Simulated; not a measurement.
# IrO6Ba2Sr, a composed functional: a self-consistent calculation at fixed positions

Program: an electronic-structure code (development build), plane waves with its own PAW datasets. The cell is strained, with displaced atoms. It was generated, and needn't be a real material.

## Input

Lengths are in Å, energies in eV and positions fractional. Keys for the starting density, mixing and convergence are left out.

```yaml
crystal:
  lattice:
    - [5.784434, 0.217001, 0.02985]
    - [3.038977, 5.473896, 0.131857]
    - [2.936995, 1.989064, 4.906504]
  atoms:
    - { symbol: Ir, position: [0.489961, 0.491046, 0.515417] }
    - { symbol: O, position: [0.740818, 0.692223, 0.263354] }
    - { symbol: O, position: [0.312711, 0.724653, 0.702922] }
    - { symbol: O, position: [0.704275, 0.269801, 0.740788] }
    - { symbol: O, position: [0.282183, 0.28279, 0.729538] }
    - { symbol: O, position: [0.291828, 0.748383, 0.26074] }
    - { symbol: O, position: [0.724727, 0.269118, 0.302718] }
    - { symbol: Ba, position: [0.272528, 0.241445, 0.25081] }
    - { symbol: Ba, position: [0.766954, 0.741303, 0.749588] }
    - { symbol: Sr, position: [0.019272, 0.963791, 0.982476] }
kpoints:
  mp_grid: { grid: [4, 4, 4], shift: [0.5, 0.5, 0.5] }
magnetization:
  spin_polarized: false
scf:
  occupations: { method: fermi_dirac }
  lower_state_search: "off"
hamiltonian:
  pseudopotentials: { kind: paw }
  xc: { exchange: b88, correlation: pbe }
basis:
  ecutwfc: 420
```

## Result

- Free energy: -30894.4344 eV per cell, -3089.4434 eV per atom (its zero depends on the PAW datasets)
- Energy extrapolated to zero smearing: -30894.3031 eV per cell
- Valence electrons: 83
- k-points at the start of the run: 32
- Spin: not polarised

Electrons near each atom are the smooth valence density's integral over a sphere (radii in Å: Ir 1.40, O 0.95, Ba 1.40, Sr 1.40). The spheres may overlap, only waves up to 11 Å⁻¹ are summed, and the values aren't ionic charges.

| Atom | Electrons |
|---|---|
| Ir 1 | 17.84 |
| O 2 | 5.73 |
| O 3 | 5.75 |
| O 4 | 5.82 |
| O 5 | 5.82 |
| O 6 | 5.75 |
| O 7 | 5.68 |
| Ba 8 | 7.36 |
| Ba 9 | 7.36 |
| Sr 10 | 8.38 |

Long-wave Fourier components of the smooth valence density, as its integral over the cell times exp(-iG·r), in electrons:

| h k l | d, Å | Re | Im |
|---|---|---|---|
| 0 1 0 | 4.959 | -11.7 | 0.70 |
| 1 1 1 | 4.954 | -14.3 | 1.52 |
| 0 0 1 | 4.849 | -11.4 | 1.99 |
| 1 0 0 | 4.711 | -13.6 | -1.16 |
| 0 1 1 | 4.397 | 19.0 | 1.48 |
| 1 1 0 | 4.201 | 18.9 | 1.36 |
| 1 0 1 | 4.062 | 18.8 | -1.15 |
| 1 2 1 | 3.128 | 14.4 | 1.83 |
| 1 1 2 | 3.017 | 13.4 | 2.32 |
| 1 0 -1 | 2.955 | 13.1 | 1.38 |
| 0 1 -1 | 2.953 | 12.3 | 2.68 |
| 1 -1 0 | 2.952 | 12.5 | -3.50 |
| 2 1 1 | 2.888 | 12.9 | -1.40 |
| 1 2 2 | 2.674 | -6.40 | 1.50 |

This state isn't known to be the ground state.
